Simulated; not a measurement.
# SO4, LDA: a self-consistent calculation at fixed positions

Program: an electronic-structure code (development build), plane waves with its own PAW datasets. The system is an isolated atom, molecule or cluster in a periodic box.

## Input

Lengths are in Å, energies in eV and positions fractional. Keys for the starting density, mixing and convergence are left out.

```yaml
crystal:
  lattice:
    - [9.301663, 0.0, 0.0]
    - [0.0, 9.596101, 0.0]
    - [0.0, 0.0, 9.388628]
  atoms:
    - { symbol: S, position: [0.463587162, 0.520701915, 0.523242844] }
    - { symbol: O, position: [0.387192182, 0.63059542, 0.622432203] }
    - { symbol: O, position: [0.381097869, 0.515699924, 0.377567797] }
    - { symbol: O, position: [0.458509015, 0.36940458, 0.592437263] }
    - { symbol: O, position: [0.618902131, 0.562998059, 0.499594021] }
kpoints:
  mp_grid: { grid: [1, 1, 1], shift: [0.0, 0.0, 0.0] }
magnetization:
  spin_polarized: false
scf:
  occupations: { method: fermi_dirac }
  lower_state_search: "off"
hamiltonian:
  pseudopotentials: { kind: paw }
  xc: lda
basis:
  ecutwfc: 420
```

## Result

- Free energy: -3081.3489 eV per cell, -616.2698 eV per atom (its zero depends on the PAW datasets)
- Energy extrapolated to zero smearing: -3081.1580 eV per cell
- Valence electrons: 30
- k-points at the start of the run: 1
- Spin: not polarised

Electrons near each atom are the smooth valence density's integral over a sphere (radii in Å: S 1.32, O 0.95). The spheres may overlap, only waves up to 11 Å⁻¹ are summed, and the values aren't ionic charges.

| Atom | Electrons |
|---|---|
| S 1 | 8.60 |
| O 2 | 5.56 |
| O 3 | 5.57 |
| O 4 | 5.54 |
| O 5 | 5.66 |

Long-wave Fourier components of the smooth valence density, as its integral over the cell times exp(-iG·r), in electrons:

| h k l | d, Å | Re | Im |
|---|---|---|---|
| 0 1 0 | 9.596 | -24.3 | 3.51 |
| 0 0 1 | 9.389 | -24.2 | 3.94 |
| 1 0 0 | 9.302 | -23.7 | -6.48 |
| 0 1 1 | 6.711 | 19.5 | -4.22 |
| 0 1 -1 | 6.711 | 20.1 | -1.17 |
| 1 1 0 | 6.679 | 19.7 | 3.09 |
| 1 -1 0 | 6.679 | 18.4 | 6.55 |
| 1 0 1 | 6.608 | 20.0 | 0.05 |
| 1 0 -1 | 6.608 | 18.3 | 7.53 |
| 1 1 1 | 5.442 | -15.5 | 1.37 |
| 1 1 -1 | 5.442 | -15.5 | -4.14 |
| 1 -1 1 | 5.442 | -15.2 | -3.27 |
| 1 -1 -1 | 5.442 | -16.1 | -4.70 |
| 0 2 0 | 4.798 | 11.9 | -5.82 |

This state isn't known to be the ground state.
